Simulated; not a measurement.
# Tb2ClO4H4, PBE: a self-consistent calculation at fixed positions

Program: an electronic-structure code (development build), plane waves with its own PAW datasets. The cell is a crystal's, with a point defect. It was generated, and needn't be a real material.

## Input

Lengths are in Å, energies in eV and positions fractional. Keys for the starting density, mixing and convergence are left out.

```yaml
crystal:
  lattice:
    - [6.152553, -0.001814, -0.000831]
    - [-0.001094, 3.724625, -0.014146]
    - [-2.309039, -0.023145, 6.272521]
  atoms:
    - { symbol: Tb, position: [0.310817, 0.230996, 0.116131] }
    - { symbol: Tb, position: [0.706197, 0.7799, 0.88469] }
    - { symbol: Cl, position: [0.751647, 0.23296, 0.563995] }
    - { symbol: O, position: [0.10819, 0.766047, 0.916573] }
    - { symbol: O, position: [0.915827, 0.242225, 0.078975] }
    - { symbol: H, position: [0.094758, 0.750574, 0.757828] }
    - { symbol: H, position: [0.898037, 0.249792, 0.227267] }
    - { symbol: O, position: [0.545419, 0.749424, 0.156403] }
    - { symbol: O, position: [0.459068, 0.231276, 0.8501] }
    - { symbol: H, position: [0.686223, 0.752692, 0.29214] }
    - { symbol: H, position: [0.315161, 0.262358, 0.695433] }
kpoints:
  mp_grid: { grid: [3, 5, 3], shift: [0.0, 0.0, 0.0] }
magnetization:
  spin_polarized: false
scf:
  occupations: { method: fermi_dirac }
  lower_state_search: "off"
hamiltonian:
  pseudopotentials: { kind: paw }
  xc: pbe
basis:
  ecutwfc: 420
```

## Result

- Free energy: -23299.8689 eV per cell, -2118.1699 eV per atom (its zero depends on the PAW datasets)
- Energy extrapolated to zero smearing: -23299.0330 eV per cell
- Valence electrons: 73
- k-points at the start of the run: 23
- Spin: not polarised

Electrons near each atom are the smooth valence density's integral over a sphere (radii in Å: Tb 1.40, Cl 1.28, O 0.95, H 0.66). The spheres may overlap, only waves up to 11 Å⁻¹ are summed, and the values aren't ionic charges.

| Atom | Electrons |
|---|---|
| Tb 1 | 17.00 |
| Tb 2 | 16.96 |
| Cl 3 | 6.24 |
| O 4 | 5.82 |
| O 5 | 5.82 |
| H 6 | 0.90 |
| H 7 | 0.90 |
| O 8 | 5.86 |
| O 9 | 5.78 |
| H 10 | 0.94 |
| H 11 | 0.76 |

Long-wave Fourier components of the smooth valence density, as its integral over the cell times exp(-iG·r), in electrons:

| h k l | d, Å | Re | Im |
|---|---|---|---|
| 0 0 1 | 6.272 | 35.4 | 2.36 |
| 1 0 0 | 5.774 | -11.3 | 6.06 |
| 1 0 -1 | 5.246 | 8.68 | -6.45 |
| 0 1 0 | 3.724 | 5.90 | -4.69 |
| 1 0 1 | 3.663 | -16.2 | -3.28 |
| 1 0 -2 | 3.270 | 19.8 | 1.80 |
| 0 1 -1 | 3.213 | 14.9 | 2.06 |
| 0 1 1 | 3.192 | -8.19 | 4.56 |
| 0 0 2 | 3.136 | 5.11 | -2.68 |
| 1 -1 0 | 3.134 | 15.3 | 0.14 |
| 1 1 0 | 3.125 | -17.4 | 1.74 |
| 2 0 -1 | 3.054 | -13.1 | 4.01 |
| 1 1 -1 | 3.042 | -7.71 | -0.78 |
| 1 -1 -1 | 3.032 | 10.6 | 1.53 |

This state isn't known to be the ground state.
